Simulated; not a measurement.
# BiAgRb2Cl6, PBE: a self-consistent calculation at fixed positions

Program: an electronic-structure code (development build), plane waves with its own PAW datasets. The cell is a known structure type with other elements put in, at an estimated volume. It was generated, and needn't be a real material.

## Input

Lengths are in Å, energies in eV and positions fractional. Keys for the starting density, mixing and convergence are left out.

```yaml
crystal:
  lattice:
    - [0.0, 5.43665, 5.43665]
    - [5.43665, 0.0, 5.43665]
    - [5.43665, 5.43665, 0.0]
  atoms:
    - { symbol: Bi, position: [0.0, 0.0, 0.0] }
    - { symbol: Ag, position: [0.5, 0.5, 0.5] }
    - { symbol: Rb, position: [0.75, 0.75, 0.75] }
    - { symbol: Rb, position: [0.25, 0.25, 0.25] }
    - { symbol: Cl, position: [0.7522, 0.7522, 0.2478] }
    - { symbol: Cl, position: [0.2478, 0.2478, 0.7522] }
    - { symbol: Cl, position: [0.2478, 0.7522, 0.7522] }
    - { symbol: Cl, position: [0.7522, 0.2478, 0.2478] }
    - { symbol: Cl, position: [0.7522, 0.2478, 0.7522] }
    - { symbol: Cl, position: [0.2478, 0.7522, 0.2478] }
kpoints:
  mp_grid: { grid: [3, 3, 3], shift: [0.0, 0.0, 0.0] }
magnetization:
  spin_polarized: false
scf:
  occupations: { method: methfessel_paxton, width: 0.05 }
  lower_state_search: "off"
hamiltonian:
  pseudopotentials: { kind: paw }
  xc: pbe
basis:
  ecutwfc: 420
```

## Result

- Free energy: -33011.8724 eV per cell, -3301.1872 eV per atom (its zero depends on the PAW datasets)
- Energy extrapolated to zero smearing: -33011.8724 eV per cell
- Valence electrons: 94
- k-points at the start of the run: 4
- Spin: not polarised

Electrons near each atom are the smooth valence density's integral over a sphere (radii in Å: Bi 1.40, Ag 1.40, Rb 1.40, Cl 1.28). The spheres may overlap, only waves up to 11 Å⁻¹ are summed, and the values aren't ionic charges.

| Atom | Electrons |
|---|---|
| Bi 1 | 12.59 |
| Ag 2 | 17.84 |
| Rb 3 | 7.42 |
| Rb 4 | 7.42 |
| Cl 5 | 6.20 |
| Cl 6 | 6.20 |
| Cl 7 | 6.20 |
| Cl 8 | 6.20 |
| Cl 9 | 6.20 |
| Cl 10 | 6.20 |

Long-wave Fourier components of the smooth valence density, as its integral over the cell times exp(-iG·r), in electrons:

| h k l | d, Å | Re | Im |
|---|---|---|---|
| 0 0 1 | 6.278 | -4.15 | 0.00 |
| 0 1 0 | 6.278 | -4.15 | 0.00 |
| 1 0 0 | 6.278 | -4.15 | 0.00 |
| 1 1 1 | 6.278 | -4.15 | 0.00 |
| 0 1 1 | 5.437 | 26.3 | 0.00 |
| 1 0 1 | 5.437 | 26.3 | 0.00 |
| 1 1 0 | 5.437 | 26.3 | 0.00 |
| 0 1 -1 | 3.844 | 25.6 | 0.00 |
| 1 0 -1 | 3.844 | 25.6 | 0.00 |
| 1 1 2 | 3.844 | 25.6 | 0.00 |
| 1 2 1 | 3.844 | 25.6 | 0.00 |
| 1 -1 0 | 3.844 | 25.6 | 0.00 |
| 2 1 1 | 3.844 | 25.6 | 0.00 |
| 0 1 2 | 3.278 | -5.02 | 0.00 |

This state isn't known to be the ground state.
